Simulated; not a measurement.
# WCs3F6, PBE: a self-consistent calculation at fixed positions

Program: an electronic-structure code (development build), plane waves with its own PAW datasets. The cell is a known structure type with other elements put in, at an estimated volume. It was generated, and needn't be a real material.

## Input

Lengths are in Å, energies in eV and positions fractional. Keys for the starting density, mixing and convergence are left out.

```yaml
crystal:
  lattice:
    - [0.0, 4.678405, 4.678405]
    - [4.678405, 0.0, 4.678405]
    - [4.678405, 4.678405, 0.0]
  atoms:
    - { symbol: W, position: [0.0, 0.0, 0.0] }
    - { symbol: Cs, position: [0.25, 0.25, 0.25] }
    - { symbol: Cs, position: [0.75, 0.75, 0.75] }
    - { symbol: Cs, position: [0.5, 0.5, 0.5] }
    - { symbol: F, position: [0.7971, 0.2029, 0.2029] }
    - { symbol: F, position: [0.2029, 0.7971, 0.2029] }
    - { symbol: F, position: [0.2029, 0.7971, 0.7971] }
    - { symbol: F, position: [0.7971, 0.2029, 0.7971] }
    - { symbol: F, position: [0.2029, 0.2029, 0.7971] }
    - { symbol: F, position: [0.7971, 0.7971, 0.2029] }
kpoints:
  mp_grid: { grid: [4, 4, 4], shift: [0.0, 0.0, 0.0] }
magnetization:
  spin_polarized: false
scf:
  occupations: { method: methfessel_paxton, width: 0.116 }
  lower_state_search: "off"
hamiltonian:
  pseudopotentials: { kind: paw }
  xc: pbe
basis:
  ecutwfc: 420
```

## Result

- Free energy: -32252.1557 eV per cell, -3225.2156 eV per atom (its zero depends on the PAW datasets)
- Energy extrapolated to zero smearing: -32252.1522 eV per cell
- Valence electrons: 83
- k-points at the start of the run: 8
- Spin: not polarised

Electrons near each atom are the smooth valence density's integral over a sphere (radii in Å: W 1.40, Cs 1.40, F 0.96). The spheres may overlap, only waves up to 11 Å⁻¹ are summed, and the values aren't ionic charges.

| Atom | Electrons |
|---|---|
| W 1 | 13.84 |
| Cs 2 | 6.69 |
| Cs 3 | 6.69 |
| Cs 4 | 6.77 |
| F 5 | 6.78 |
| F 6 | 6.78 |
| F 7 | 6.78 |
| F 8 | 6.78 |
| F 9 | 6.78 |
| F 10 | 6.78 |

Long-wave Fourier components of the smooth valence density, as its integral over the cell times exp(-iG·r), in electrons:

| h k l | d, Å | Re | Im |
|---|---|---|---|
| 0 0 1 | 5.402 | 16.4 | 0.00 |
| 0 1 0 | 5.402 | 16.4 | 0.00 |
| 1 0 0 | 5.402 | 16.4 | 0.00 |
| 1 1 1 | 5.402 | 16.4 | 0.00 |
| 0 1 1 | 4.678 | 20.0 | 0.00 |
| 1 0 1 | 4.678 | 20.0 | 0.00 |
| 1 1 0 | 4.678 | 20.0 | 0.00 |
| 0 1 -1 | 3.308 | 11.2 | 0.00 |
| 1 0 -1 | 3.308 | 11.2 | 0.00 |
| 1 1 2 | 3.308 | 11.2 | 0.00 |
| 1 2 1 | 3.308 | 11.2 | 0.00 |
| 1 -1 0 | 3.308 | 11.2 | 0.00 |
| 2 1 1 | 3.308 | 11.2 | 0.00 |
| 1 1 -1 | 2.821 | 2.19 | 0.00 |

This state isn't known to be the ground state.
